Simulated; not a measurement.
# CuO2Cr, a composed functional: a self-consistent calculation at fixed positions

Program: an electronic-structure code (development build), plane waves with its own PAW datasets. The cell matches entry 8104066 of the Crystallography Open Database, at 0.976 times its volume per atom.

## Input

Lengths are in Å, energies in eV and positions fractional. Keys for the starting density, mixing and convergence are left out.

```yaml
crystal:
  lattice:
    - [2.949195, 0.0, 0.0]
    - [-1.474597, 2.554078, 0.0]
    - [0.0, -1.702715, 5.653599]
  atoms:
    - { symbol: Cu, position: [0.0, 0.0, 0.0], spin: 1.0 }
    - { symbol: O, position: [0.10792, 0.21584, 0.32376] }
    - { symbol: O, position: [0.89208, 0.78416, 0.67624] }
    - { symbol: Cr, position: [0.5, 0.0, 0.5], spin: -3.0 }
kpoints:
  mp_grid: { grid: [4, 4, 2], shift: [0, 0, 0] }
magnetization:
  spin_polarized: true
scf:
  occupations: { method: methfessel_paxton, width: 0.206 }
hamiltonian:
  pseudopotentials: { kind: paw }
  xc:
    exchange: pbe
    correlation: pbe
    exx: { coeff: 0.201, omega: 0.317 }
basis:
  ecutwfc: 420
```

## Result

The hybrid ran on the mesh above. Its free energy and density were then corrected to a 7×7×3 mesh, by adding the change that a PBE run showed between the two meshes.

- Free energy: -11137.2130 eV per cell, -2784.3033 eV per atom (its zero depends on the PAW datasets)
- Valence electrons: 45
- k-points at the start of the run: 14
- Spin: collinear
- Total spin moment of the cell: about -3.0 μB

Electrons near each atom are the smooth valence density's integral over a sphere (radii in Å: Cu 1.40, O 0.95, Cr 1.40). The spheres may overlap, only waves up to 11 Å⁻¹ are summed, and the values aren't ionic charges. The spin moments are the program's own, from other spheres that don't overlap.

| Atom | Electrons | Spin moment, μB |
|---|---|---|
| Cu 1 | 19.06 | 0.00 |
| O 2 | 5.83 | 0.00 |
| O 3 | 5.83 | 0.00 |
| Cr 4 | 14.23 | -2.45 |

Long-wave Fourier components of the smooth valence density, as its integral over the cell times exp(-iG·r), in electrons:

| h k l | d, Å | Re | Im |
|---|---|---|---|
| 0 0 1 | 5.654 | 0.30 | 0.00 |
| 0 0 2 | 2.827 | 18.0 | 0.00 |
| 0 1 -1 | 2.526 | 11.3 | 0.00 |
| 1 0 0 | 2.526 | 11.3 | 0.00 |
| 1 -1 0 | 2.526 | 11.3 | 0.00 |
| 0 1 0 | 2.446 | 22.7 | 0.00 |
| 1 0 -1 | 2.446 | 22.7 | 0.00 |
| 1 -1 1 | 2.446 | 22.7 | 0.00 |
| 0 1 -2 | 2.188 | 13.3 | 0.00 |
| 1 0 1 | 2.188 | 13.3 | 0.00 |
| 1 -1 -1 | 2.188 | 13.3 | 0.00 |
| 0 1 1 | 2.040 | -1.19 | 0.00 |
| 1 0 -2 | 2.040 | -1.19 | 0.00 |
| 1 -1 2 | 2.040 | -1.19 | 0.00 |

This state isn't known to be the ground state.
